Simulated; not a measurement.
# K4Cu4O4Cd, PBEsol: a self-consistent calculation at fixed positions

Program: an electronic-structure code (development build), plane waves with its own PAW datasets. The cell is a crystal's, with a point defect. It was generated, and needn't be a real material.

## Input

Lengths are in Å, energies in eV and positions fractional. Keys for the starting density, mixing and convergence are left out.

```yaml
crystal:
  lattice:
    - [-0.029397, -0.003451, 5.54467]
    - [4.761713, -4.77438, 2.750191]
    - [4.753459, 4.736729, -2.80037]
  atoms:
    - { symbol: K, position: [0.217952, 0.177108, 0.173617] }
    - { symbol: K, position: [0.557702, 0.181496, 0.814537] }
    - { symbol: K, position: [0.281452, 0.795364, 0.826923] }
    - { symbol: K, position: [0.926181, 0.829922, 0.18562] }
    - { symbol: Cu, position: [0.915662, 0.203422, 0.492347] }
    - { symbol: Cu, position: [0.880232, 0.484485, 0.789899] }
    - { symbol: Cu, position: [0.590317, 0.789771, 0.501143] }
    - { symbol: Cu, position: [0.592201, 0.514117, 0.201348] }
    - { symbol: O, position: [0.77255, 0.195825, 0.185143] }
    - { symbol: O, position: [0.063151, 0.174997, 0.800893] }
    - { symbol: O, position: [0.761407, 0.819302, 0.822956] }
    - { symbol: O, position: [0.451771, 0.820796, 0.186228] }
    - { symbol: Cd, position: [0.413866, 0.488873, 0.440295] }
kpoints:
  mp_grid: { grid: [4, 3, 3], shift: [0.0, 0.5, 0.5] }
magnetization:
  spin_polarized: false
scf:
  occupations: { method: fermi_dirac }
  lower_state_search: "off"
hamiltonian:
  pseudopotentials: { kind: paw }
  xc: pbesol
basis:
  ecutwfc: 420
```

## Result

- Free energy: -42843.0220 eV per cell, -3295.6171 eV per atom (its zero depends on the PAW datasets)
- Energy extrapolated to zero smearing: -42843.0201 eV per cell
- Valence electrons: 156
- k-points at the start of the run: 19
- Spin: not polarised

Electrons near each atom are the smooth valence density's integral over a sphere (radii in Å: K 1.40, Cu 1.40, O 0.95, Cd 1.40). The spheres may overlap, only waves up to 11 Å⁻¹ are summed, and the values aren't ionic charges.

| Atom | Electrons |
|---|---|
| K 1 | 7.99 |
| K 2 | 7.94 |
| K 3 | 7.94 |
| K 4 | 7.96 |
| Cu 5 | 18.39 |
| Cu 6 | 18.22 |
| Cu 7 | 18.29 |
| Cu 8 | 18.45 |
| O 9 | 5.51 |
| O 10 | 5.50 |
| O 11 | 5.47 |
| O 12 | 5.52 |
| Cd 13 | 18.86 |

Long-wave Fourier components of the smooth valence density, as its integral over the cell times exp(-iG·r), in electrons:

| h k l | d, Å | Re | Im |
|---|---|---|---|
| 0 1 0 | 6.752 | -22.0 | -1.11 |
| 0 0 1 | 6.699 | -20.5 | -7.10 |
| 1 0 -1 | 4.813 | 15.9 | -29.9 |
| 1 1 -1 | 4.792 | -14.9 | 35.3 |
| 1 0 0 | 4.787 | -15.1 | 28.9 |
| 1 1 0 | 4.769 | 16.6 | -37.3 |
| 0 1 1 | 4.757 | 7.33 | 6.51 |
| 0 1 -1 | 4.754 | 4.05 | -3.32 |
| 1 -1 -1 | 3.397 | -17.7 | -7.36 |
| 1 -1 0 | 3.387 | 16.5 | 21.0 |
| 1 0 -2 | 3.385 | -13.4 | -8.29 |
| 1 1 -2 | 3.377 | 14.1 | 5.11 |
| 0 2 0 | 3.376 | -9.41 | 0.72 |
| 1 2 -1 | 3.375 | 16.2 | 15.0 |

This state isn't known to be the ground state.
